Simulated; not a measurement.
# MnSb2O6, PBE +U: a self-consistent calculation at fixed positions

Program: an electronic-structure code (development build), plane waves with its own PAW datasets. The cell matches entry 4342220 of the Crystallography Open Database, at 1.035 times its volume per atom.

## Input

Lengths are in Å, energies in eV and positions fractional. Keys for the starting density, mixing and convergence are left out.

```yaml
crystal:
  lattice:
    - [5.265867, 0.0, 0.0]
    - [-2.632929, 4.560372, 0.0]
    - [0.0, 0.0, 4.715936]
  atoms:
    - { symbol: Mn, position: [0.0, 0.0, 0.0], spin: 4.5 }
    - { symbol: Sb, position: [0.33333, 0.66667, 0.5], spin: 0.0 }
    - { symbol: Sb, position: [0.66667, 0.33333, 0.5], spin: 0.0 }
    - { symbol: O, position: [0.3565, 0.0, 0.2677], spin: 0.0 }
    - { symbol: O, position: [0.0, 0.3565, 0.2677], spin: 0.0 }
    - { symbol: O, position: [0.6435, 0.6435, 0.2677], spin: 0.0 }
    - { symbol: O, position: [0.0, 0.6435, 0.7323], spin: 0.0 }
    - { symbol: O, position: [0.6435, 0.0, 0.7323], spin: 0.0 }
    - { symbol: O, position: [0.3565, 0.3565, 0.7323], spin: 0.0 }
kpoints:
  mp_grid: { grid: [4, 4, 4], shift: [0.0, 0.0, 0.0] }
magnetization:
  spin_polarized: true
scf:
  occupations: { method: tetrahedron }
hamiltonian:
  pseudopotentials: { kind: paw }
  xc: pbe
  hubbard:
    projectors: all-electron-ortho-atomic
    sites:
      - { species: Mn, l: d, u_eff: 6.65 }
      - { species: O, l: p, u_eff: 0.0 }
    v: [{ species: [Mn, O], l: [d, p], v: 1.44, r_cut: 2.715 }]
basis:
  ecutwfc: 420
```

## Result

- Free energy: -20269.0997 eV per cell, -2252.1222 eV per atom (its zero depends on the PAW datasets)
- Valence electrons: 81
- k-points at the start of the run: 13
- Spin: collinear
- Total spin moment of the cell: about 5.0 μB

Electrons near each atom are the smooth valence density's integral over a sphere (radii in Å: Mn 1.40, Sb 1.40, O 0.95). The spheres may overlap, only waves up to 11 Å⁻¹ are summed, and the values aren't ionic charges. The spin moments are the program's own, from other spheres that don't overlap.

| Atom | Electrons | Spin moment, μB |
|---|---|---|
| Mn 1 | 13.78 | 4.36 |
| Sb 2 | 13.79 | 0.01 |
| Sb 3 | 13.79 | 0.01 |
| O 4 | 5.73 | 0.01 |
| O 5 | 5.73 | 0.01 |
| O 6 | 5.73 | 0.01 |
| O 7 | 5.73 | 0.01 |
| O 8 | 5.73 | 0.01 |
| O 9 | 5.73 | 0.01 |

Long-wave Fourier components of the smooth valence density, as its integral over the cell times exp(-iG·r), in electrons:

| h k l | d, Å | Re | Im |
|---|---|---|---|
| 0 0 1 | 4.716 | -14.0 | 0.00 |
| 0 1 0 | 4.560 | -1.50 | 0.00 |
| 1 0 0 | 4.560 | -1.50 | 0.00 |
| 1 -1 0 | 4.560 | -1.50 | 0.00 |
| 1 0 1 | 3.278 | 20.2 | 0.00 |
| 1 0 -1 | 3.278 | 20.2 | 0.00 |
| 1 -1 1 | 3.278 | 20.2 | 0.00 |
| 1 -1 -1 | 3.278 | 20.2 | 0.00 |
| 0 1 1 | 3.278 | 20.2 | 0.00 |
| 0 1 -1 | 3.278 | 20.2 | 0.00 |
| 1 1 0 | 2.633 | 13.1 | 0.00 |
| 1 -2 0 | 2.633 | 13.1 | 0.00 |
| 2 -1 0 | 2.633 | 13.1 | 0.00 |
| 0 0 2 | 2.358 | 1.67 | 0.00 |

This state isn't known to be the ground state.
